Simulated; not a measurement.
# Ru4Tm2, PBE: a self-consistent calculation at fixed positions

Program: an electronic-structure code (development build), plane waves with its own PAW datasets. The cell is a known structure type with other elements put in, at an estimated volume. It was generated, and needn't be a real material.

## Input

Lengths are in Å, energies in eV and positions fractional. Keys for the starting density, mixing and convergence are left out.

```yaml
crystal:
  lattice:
    - [0.0, 3.657741, 3.657741]
    - [3.657741, 0.0, 3.657741]
    - [3.657741, 3.657741, 0.0]
  atoms:
    - { symbol: Ru, position: [0.625, 0.625, 0.625] }
    - { symbol: Ru, position: [0.125, 0.625, 0.625] }
    - { symbol: Ru, position: [0.625, 0.625, 0.125] }
    - { symbol: Ru, position: [0.625, 0.125, 0.625] }
    - { symbol: Tm, position: [0.0, 0.0, 0.0] }
    - { symbol: Tm, position: [0.25, 0.25, 0.25] }
kpoints:
  mp_grid: { grid: [4, 4, 4], shift: [0.0, 0.0, 0.0] }
magnetization:
  spin_polarized: false
scf:
  occupations: { method: fermi_dirac }
  lower_state_search: "off"
hamiltonian:
  pseudopotentials: { kind: paw }
  xc: pbe
basis:
  ecutwfc: 420
```

## Result

- Free energy: -49338.0878 eV per cell, -8223.0146 eV per atom (its zero depends on the PAW datasets)
- Energy extrapolated to zero smearing: -49337.6848 eV per cell
- Valence electrons: 110
- k-points at the start of the run: 8
- Spin: not polarised

Electrons near each atom are the smooth valence density's integral over a sphere (radii in Å: Ru 1.40, Tm 1.40). The spheres may overlap, only waves up to 11 Å⁻¹ are summed, and the values aren't ionic charges.

| Atom | Electrons |
|---|---|
| Ru 1 | 15.46 |
| Ru 2 | 15.46 |
| Ru 3 | 15.46 |
| Ru 4 | 15.46 |
| Tm 5 | 21.11 |
| Tm 6 | 21.11 |

Long-wave Fourier components of the smooth valence density, as the integral over the cell of the density times exp(-iG·r), in electrons:

| h k l | d, Å | Re | Im |
|---|---|---|---|
| 0 0 1 | 4.224 | 1.24 | -1.24 |
| 0 1 0 | 4.224 | 1.24 | -1.24 |
| 1 0 0 | 4.224 | 1.24 | -1.24 |
| 1 1 1 | 4.224 | 1.24 | 1.24 |
| 0 1 -1 | 2.586 | 28.5 | 0.00 |
| 1 0 -1 | 2.586 | 28.5 | 0.00 |
| 1 1 2 | 2.586 | 28.5 | 0.00 |
| 1 2 1 | 2.586 | 28.5 | 0.00 |
| 1 -1 0 | 2.586 | 28.5 | 0.00 |
| 2 1 1 | 2.586 | 28.5 | 0.00 |
| 0 2 1 | 2.206 | 22.2 | 22.2 |
| 1 2 2 | 2.206 | 22.2 | -22.2 |
| 2 0 1 | 2.206 | 22.2 | 22.2 |
| 2 1 2 | 2.206 | 22.2 | -22.2 |

This state isn't known to be the ground state. Spin polarisation was switched off, and a magnetic state may lie much lower.
